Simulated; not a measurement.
# Lu2, PBE: a self-consistent calculation at fixed positions

Program: an electronic-structure code (development build), plane waves with its own PAW datasets. The system is an isolated atom, molecule or cluster in a periodic box.

## Input

Lengths are in Å, energies in eV and positions fractional. Keys for the starting density, mixing and convergence are left out.

```yaml
crystal:
  lattice:
    - [7.483317, 0.0, 0.0]
    - [0.0, 7.775139, 0.0]
    - [0.0, 0.0, 10.013694]
  atoms:
    - { symbol: Lu, position: [0.343067, 0.872966, 0.365636] }
    - { symbol: Lu, position: [0.132379, 0.602091, 0.588621] }
kpoints:
  mp_grid: { grid: [1, 1, 1], shift: [0.0, 0.0, 0.0] }
magnetization:
  spin_polarized: false
scf:
  occupations: { method: fermi_dirac }
  lower_state_search: "off"
hamiltonian:
  pseudopotentials: { kind: paw }
  xc: pbe
basis:
  ecutwfc: 420
```

## Result

- Free energy: -29457.9408 eV per cell, -14728.9704 eV per atom (its zero depends on the PAW datasets)
- Energy extrapolated to zero smearing: -29457.7541 eV per cell
- Valence electrons: 50
- k-points at the start of the run: 1
- Spin: not polarised

Electrons near each atom are the smooth valence density's integral over a sphere (radii in Å: Lu 1.40). The spheres may overlap, only waves up to 11 Å⁻¹ are summed, and the values aren't ionic charges.

| Atom | Electrons |
|---|---|
| Lu 1 | 22.65 |
| Lu 2 | 22.65 |

Long-wave Fourier components of the smooth valence density, as its integral over the cell times exp(-iG·r), in electrons:

| h k l | d, Å | Re | Im |
|---|---|---|---|
| 0 0 1 | 10.014 | -36.1 | -5.22 |
| 0 1 0 | 7.775 | -2.40 | 30.5 |
| 1 0 0 | 7.483 | 2.80 | -36.2 |
| 0 1 1 | 6.141 | 9.68 | -42.9 |
| 0 1 -1 | 6.141 | -0.07 | -1.13 |
| 1 0 1 | 5.994 | -9.68 | 43.1 |
| 1 0 -1 | 5.994 | 0.62 | 9.32 |
| 1 1 0 | 5.392 | 2.73 | 0.43 |
| 1 -1 0 | 5.392 | -42.4 | 0.05 |
| 0 0 2 | 5.007 | 6.93 | 2.05 |
| 1 1 1 | 4.747 | -27.4 | -8.47 |
| 1 1 -1 | 4.747 | 24.4 | 0.29 |
| 1 -1 1 | 4.747 | 26.0 | 3.74 |
| 1 -1 -1 | 4.747 | 35.9 | -5.25 |

This state isn't known to be the ground state.
